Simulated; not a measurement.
# C2OH4, a composed functional: a self-consistent calculation at fixed positions

Program: an electronic-structure code (development build), plane waves with its own PAW datasets. The system is an isolated atom, molecule or cluster in a periodic box.

## Input

Lengths are in Å, energies in eV and positions fractional. Keys for the starting density, mixing and convergence are left out.

```yaml
crystal:
  lattice:
    - [9.226389, 0.0, 0.0]
    - [0.0, 10.222988, 0.0]
    - [0.0, 0.0, 10.414344]
  atoms:
    - { symbol: C, position: [0.445085877, 0.461612177, 0.586980723], spin: 2.0 }
    - { symbol: C, position: [0.496570027, 0.46015222, 0.44420152] }
    - { symbol: O, position: [0.400750963, 0.547688316, 0.375745419] }
    - { symbol: H, position: [0.487737045, 0.367607287, 0.624254581] }
    - { symbol: H, position: [0.489253562, 0.368475696, 0.401991704] }
    - { symbol: H, position: [0.599249037, 0.495708728, 0.43316479] }
    - { symbol: H, position: [0.426585551, 0.632392713, 0.400719387] }
kpoints:
  mp_grid: { grid: [1, 1, 1], shift: [0, 0, 0] }
magnetization:
  spin_polarized: true
scf:
  occupations: { method: gaussian, width: 0.0196 }
hamiltonian:
  pseudopotentials: { kind: paw }
  xc:
    exchange: pbe
    correlation: pbe
    exx: { coeff: 0.301, omega: 0.116 }
basis:
  ecutwfc: 420
```

## Result

- Free energy: -1128.0723 eV per cell, -161.1532 eV per atom (its zero depends on the PAW datasets)
- Valence electrons: 18
- k-points at the start of the run: 1
- Spin: collinear
- Total spin moment of the cell: about 0.0 μB

Electrons near each atom are the smooth valence density's integral over a sphere (radii in Å: C 1.06, O 0.95, H 0.66). The spheres may overlap, only waves up to 11 Å⁻¹ are summed, and the values aren't ionic charges. The spin moments are the program's own, from other spheres that don't overlap.

| Atom | Electrons | Spin moment, μB |
|---|---|---|
| C 1 | 3.73 | 0.00 |
| C 2 | 4.83 | 0.00 |
| O 3 | 6.00 | -0.01 |
| H 4 | 0.87 | 0.00 |
| H 5 | 0.95 | 0.01 |
| H 6 | 0.97 | 0.00 |
| H 7 | 1.15 | 0.00 |

Long-wave Fourier components of the smooth valence density, as its integral over the cell times exp(-iG·r), in electrons:

| h k l | d, Å | Re | Im |
|---|---|---|---|
| 0 0 1 | 10.414 | -14.0 | -4.26 |
| 0 1 0 | 10.223 | -16.0 | -0.79 |
| 1 0 0 | 9.226 | -15.4 | -4.97 |
| 0 1 1 | 7.295 | 14.2 | 4.78 |
| 0 1 -1 | 7.295 | 10.7 | -3.02 |
| 1 0 1 | 6.906 | 10.3 | 6.83 |
| 1 0 -1 | 6.906 | 13.8 | 0.16 |
| 1 1 0 | 6.849 | 14.6 | 5.54 |
| 1 -1 0 | 6.849 | 12.7 | 3.41 |
| 1 1 1 | 5.723 | -11.2 | -8.23 |
| 1 1 -1 | 5.723 | -11.5 | -0.15 |
| 1 -1 1 | 5.723 | -7.11 | -4.15 |
| 1 -1 -1 | 5.723 | -13.1 | 0.00 |
| 0 0 2 | 5.207 | 4.98 | 5.91 |

This state isn't known to be the ground state.
